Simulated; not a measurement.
# Si4Cu4Tb3, r2SCAN: a self-consistent calculation at fixed positions

Program: an electronic-structure code (development build), plane waves with its own PAW datasets. The cell is a slab in vacuum. It was generated, and needn't be a real material.

## Input

Lengths are in Å, energies in eV and positions fractional. Keys for the starting density, mixing and convergence are left out.

```yaml
crystal:
  lattice:
    - [7.699381, 0.0, 0.0]
    - [1.873622, 7.843463, 0.0]
    - [0.0, 0.0, 19.54139617]
  atoms:
    - { symbol: Si, position: [0.340763, 0.398734, 0.43497404] }
    - { symbol: Si, position: [0.804275, 0.492268, 0.46035137] }
    - { symbol: Cu, position: [0.848703, 0.421743, 0.56502596] }
    - { symbol: Cu, position: [0.651154, 0.230003, 0.46362427] }
    - { symbol: Cu, position: [0.101289, 0.528366, 0.52236007] }
    - { symbol: Cu, position: [0.392585, 0.177163, 0.52301295] }
    - { symbol: Si, position: [0.110171, 0.828189, 0.55123264] }
    - { symbol: Si, position: [0.34446, 0.889763, 0.49278504] }
    - { symbol: Tb, position: [0.036814, 0.144399, 0.47763144] }
    - { symbol: Tb, position: [0.463583, 0.581423, 0.55720982] }
    - { symbol: Tb, position: [0.714043, 0.846794, 0.52432154] }
kpoints:
  mp_grid: { grid: [3, 3, 1], shift: [0.5, 0.0, 0.0] }
magnetization:
  spin_polarized: false
scf:
  occupations: { method: fermi_dirac, width: 0.0583 }
hamiltonian:
  pseudopotentials: { kind: paw }
  xc: r2scan
efield:
  axis: 3
  dipole_correction: true
basis:
  ecutwfc: 500
```

## Result

- Free energy: -58928.1837 eV per cell, -5357.1076 eV per atom (its zero depends on the PAW datasets)
- Energy extrapolated to zero smearing: -58928.0704 eV per cell
- Valence electrons: 149
- k-points at the start of the run: 5
- Spin: not polarised

Electrons near each atom are the smooth valence density's integral over a sphere (radii in Å: Si 1.40, Cu 1.40, Tb 1.40). The spheres may overlap, only waves up to 11 Å⁻¹ are summed, and the values aren't ionic charges.

| Atom | Electrons |
|---|---|
| Si 1 | 2.98 |
| Si 2 | 3.30 |
| Cu 3 | 18.58 |
| Cu 4 | 18.40 |
| Cu 5 | 18.45 |
| Cu 6 | 18.46 |
| Si 7 | 3.30 |
| Si 8 | 3.44 |
| Tb 9 | 16.79 |
| Tb 10 | 16.82 |
| Tb 11 | 16.74 |

Long-wave Fourier components of the smooth valence density, as its integral over the cell times exp(-iG·r), in electrons:

| h k l | d, Å | Re | Im |
|---|---|---|---|
| 0 0 1 | 19.541 | -142 | 13.9 |
| 0 0 2 | 9.771 | 124 | -25.3 |
| 0 1 0 | 7.843 | -20.1 | -27.7 |
| 1 0 0 | 7.489 | -3.41 | 11.5 |
| 0 1 1 | 7.279 | 10.3 | 15.9 |
| 0 1 -1 | 7.279 | 24.9 | 37.8 |
| 1 0 1 | 6.993 | 2.27 | -11.1 |
| 1 0 -1 | 6.993 | 3.87 | -9.91 |
| 0 0 3 | 6.514 | -98.7 | 32.7 |
| 1 1 0 | 6.181 | -8.10 | -0.19 |
| 0 1 2 | 6.117 | 2.65 | -4.18 |
| 0 1 -2 | 6.117 | -24.6 | -44.8 |
| 1 0 2 | 5.944 | -1.22 | 8.91 |
| 1 0 -2 | 5.944 | -3.01 | 6.18 |

This state isn't known to be the ground state.
